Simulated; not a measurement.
# Tl2Ge2La, PBE: a self-consistent calculation at fixed positions

Program: an electronic-structure code (development build), plane waves with its own PAW datasets. The cell is a known structure type with other elements put in, at an estimated volume. It was generated, and needn't be a real material.

## Input

Lengths are in Å, energies in eV and positions fractional. Keys for the starting density, mixing and convergence are left out.

```yaml
crystal:
  lattice:
    - [0.0, 4.571335, 0.0]
    - [4.571335, 0.0, 0.0]
    - [2.285667, 2.285667, -5.744637]
  atoms:
    - { symbol: Tl, position: [0.75, 0.25, 0.5] }
    - { symbol: Tl, position: [0.25, 0.75, 0.5] }
    - { symbol: Ge, position: [0.375, 0.375, 0.25] }
    - { symbol: Ge, position: [0.625, 0.625, 0.75] }
    - { symbol: La, position: [0.0, 0.0, 0.0] }
kpoints:
  mp_grid: { grid: [4, 4, 3], shift: [0.5, 0.5, 0.0] }
magnetization:
  spin_polarized: false
scf:
  occupations: { method: fermi_dirac }
  lower_state_search: "off"
hamiltonian:
  pseudopotentials: { kind: paw }
  xc: pbe
basis:
  ecutwfc: 420
```

## Result

- Free energy: -37727.7389 eV per cell, -7545.5478 eV per atom (its zero depends on the PAW datasets)
- Energy extrapolated to zero smearing: -37727.6872 eV per cell
- Valence electrons: 65
- k-points at the start of the run: 16
- Spin: not polarised

Electrons near each atom are the smooth valence density's integral over a sphere (radii in Å: Tl 1.40, Ge 1.40, La 1.40). The spheres may overlap, only waves up to 11 Å⁻¹ are summed, and the values aren't ionic charges.

| Atom | Electrons |
|---|---|
| Tl 1 | 11.57 |
| Tl 2 | 11.57 |
| Ge 3 | 12.99 |
| Ge 4 | 12.99 |
| La 5 | 8.14 |

Long-wave Fourier components of the smooth valence density, as its integral over the cell times exp(-iG·r), in electrons:

| h k l | d, Å | Re | Im |
|---|---|---|---|
| 0 0 1 | 5.745 | -13.4 | 0.00 |
| 0 1 0 | 4.247 | -9.89 | 0.00 |
| 0 1 1 | 4.247 | -9.89 | 0.00 |
| 1 0 0 | 4.247 | -9.89 | 0.00 |
| 1 0 1 | 4.247 | -9.89 | 0.00 |
| 1 1 1 | 3.232 | 9.65 | 0.00 |
| 1 -1 0 | 3.232 | 9.63 | 0.00 |
| 0 1 2 | 2.936 | 17.3 | 0.00 |
| 1 0 2 | 2.936 | 17.3 | 0.00 |
| 0 1 -1 | 2.936 | 17.3 | 0.00 |
| 1 0 -1 | 2.936 | 17.3 | 0.00 |
| 0 0 2 | 2.872 | -2.05 | 0.00 |
| 1 1 0 | 2.817 | 16.4 | 0.00 |
| 1 1 2 | 2.817 | 16.4 | 0.00 |

This state isn't known to be the ground state.
